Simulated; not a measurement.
# Te4Se2Tb2, PBE: a self-consistent calculation at fixed positions

Program: an electronic-structure code (development build), plane waves with its own PAW datasets. The cell is a known structure type with other elements put in, then strained and with its atoms displaced. It was generated, and needn't be a real material.

## Input

Lengths are in Å, energies in eV and positions fractional. Keys for the starting density, mixing and convergence are left out.

```yaml
crystal:
  lattice:
    - [4.199214, -0.046864, -0.047348]
    - [2.238171, -13.027455, 0.025762]
    - [0.04748, 0.016766, -4.373029]
  atoms:
    - { symbol: Te, position: [0.926625, 0.134351, 0.744888], spin: 0.0 }
    - { symbol: Te, position: [0.049889, 0.865634, 0.292949], spin: 0.0 }
    - { symbol: Te, position: [0.581327, 0.859984, 0.728673], spin: 0.0 }
    - { symbol: Te, position: [0.441649, 0.144948, 0.231714], spin: 0.0 }
    - { symbol: Se, position: [0.286415, 0.407894, 0.736542], spin: 0.0 }
    - { symbol: Se, position: [0.703852, 0.58816, 0.226236], spin: 0.0 }
    - { symbol: Tb, position: [0.136475, 0.654837, 0.717901], spin: 6.0 }
    - { symbol: Tb, position: [0.860126, 0.351885, 0.255634], spin: 6.0 }
kpoints:
  mp_grid: { grid: [4, 2, 4], shift: [0.0, 0.0, 0.5] }
magnetization:
  spin_polarized: true
  magnetic_field: -27.97
scf:
  occupations: { method: fermi_dirac }
hamiltonian:
  pseudopotentials: { kind: paw }
  xc: pbe
basis:
  ecutwfc: 420
```

## Result

- Free energy: -58753.3453 eV per cell, -7344.1682 eV per atom (its zero depends on the PAW datasets)
- Energy extrapolated to zero smearing: -58753.1602 eV per cell
- Valence electrons: 134
- k-points at the start of the run: 16
- Spin: collinear
- Total spin moment of the cell: about -11.7 μB

Electrons near each atom are the smooth valence density's integral over a sphere (radii in Å: Te 1.40, Se 1.40, Tb 1.40). The spheres may overlap, only waves up to 11 Å⁻¹ are summed, and the values aren't ionic charges. The spin moments are the program's own, from other spheres that don't overlap.

| Atom | Electrons | Spin moment, μB |
|---|---|---|
| Te 1 | 14.04 | 0.00 |
| Te 2 | 14.09 | 0.00 |
| Te 3 | 14.11 | 0.00 |
| Te 4 | 14.05 | 0.00 |
| Se 5 | 15.02 | -0.01 |
| Se 6 | 15.01 | -0.01 |
| Tb 7 | 16.59 | -5.77 |
| Tb 8 | 16.59 | -5.78 |

Long-wave Fourier components of the smooth valence density, as its integral over the cell times exp(-iG·r), in electrons:

| h k l | d, Å | Re | Im |
|---|---|---|---|
| 0 1 0 | 13.001 | -7.81 | -0.19 |
| 0 2 0 | 6.501 | -7.71 | 0.93 |
| 0 0 1 | 4.372 | -6.40 | 0.23 |
| 0 3 0 | 4.334 | -10.3 | -0.64 |
| 1 1 0 | 4.158 | -0.95 | 3.01 |
| 0 1 -1 | 4.154 | 8.40 | -5.91 |
| 0 1 1 | 4.134 | -11.0 | -3.35 |
| 1 0 0 | 4.130 | 12.0 | 3.12 |
| 1 2 0 | 3.811 | -4.77 | 2.79 |
| 1 -1 0 | 3.746 | -6.05 | 0.32 |
| 0 2 -1 | 3.641 | -0.72 | -4.88 |
| 0 2 1 | 3.615 | 4.42 | -6.53 |
| 1 3 0 | 3.302 | -0.79 | -4.99 |
| 0 4 0 | 3.250 | -70.8 | 1.99 |

This state isn't known to be the ground state. An open f shell has many self-consistent states, and a run often ends in a higher one.
